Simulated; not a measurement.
# ThC, PBEsol with spin-orbit coupling: a self-consistent calculation at fixed positions

Program: an electronic-structure code (development build), plane waves with its own PAW datasets. The cell matches entry 2106136 of the Crystallography Open Database, at 1.049 times its volume per atom.

## Input

Lengths are in Å, energies in eV and positions fractional. Keys for the starting density, mixing and convergence are left out.

```yaml
crystal:
  lattice:
    - [0.0, 2.949834, 2.949834]
    - [2.949834, 0.0, 2.949834]
    - [2.949834, 2.949834, 0.0]
  atoms:
    - { symbol: Th, position: [0.0, 0.0, 0.0] }
    - { symbol: C, position: [0.5, 0.5, 0.5] }
kpoints:
  mp_grid: { grid: [5, 5, 5], shift: [0.0, 0.0, 0.0] }
magnetization:
  noncollinear: true
  spin_orbit: true
scf:
  occupations: { method: fermi_dirac }
hamiltonian:
  pseudopotentials: { kind: paw_fr }
  xc: pbesol
basis:
  ecutwfc: 420
```

## Result

- Free energy: -13373.5162 eV per cell, -6686.7581 eV per atom (its zero depends on the PAW datasets)
- Energy extrapolated to zero smearing: -13373.5024 eV per cell
- Valence electrons: 16
- k-points at the start of the run: 10
- Spin: spinor wavefunctions, with every site's spin moment under 0.01 μB

Electrons near each atom are the smooth valence density's integral over a sphere (radii in Å: Th 1.40, C 1.06). The spheres may overlap, only waves up to 11 Å⁻¹ are summed, and the values aren't ionic charges.

| Atom | Electrons |
|---|---|
| Th 1 | 8.30 |
| C 2 | 3.33 |

Long-wave Fourier components of the smooth valence density, as its integral over the cell times exp(-iG·r), in electrons:

| h k l | d, Å | Re | Im |
|---|---|---|---|
| 0 0 1 | 3.406 | 2.01 | 0.00 |
| 0 1 0 | 3.406 | 2.01 | 0.00 |
| 1 0 0 | 3.406 | 2.01 | 0.00 |
| 1 1 1 | 3.406 | 2.01 | 0.00 |
| 0 1 1 | 2.950 | 5.96 | 0.00 |
| 1 0 1 | 2.950 | 5.96 | 0.00 |
| 1 1 0 | 2.950 | 5.96 | 0.00 |
| 0 1 -1 | 2.086 | 2.48 | 0.00 |
| 1 0 -1 | 2.086 | 2.48 | 0.00 |
| 1 1 2 | 2.086 | 2.48 | 0.00 |
| 1 -1 0 | 2.086 | 2.48 | 0.00 |
| 1 2 1 | 2.086 | 2.48 | 0.00 |
| 2 1 1 | 2.086 | 2.48 | 0.00 |
| 0 1 2 | 1.779 | -0.17 | 0.00 |

This state isn't known to be the ground state.
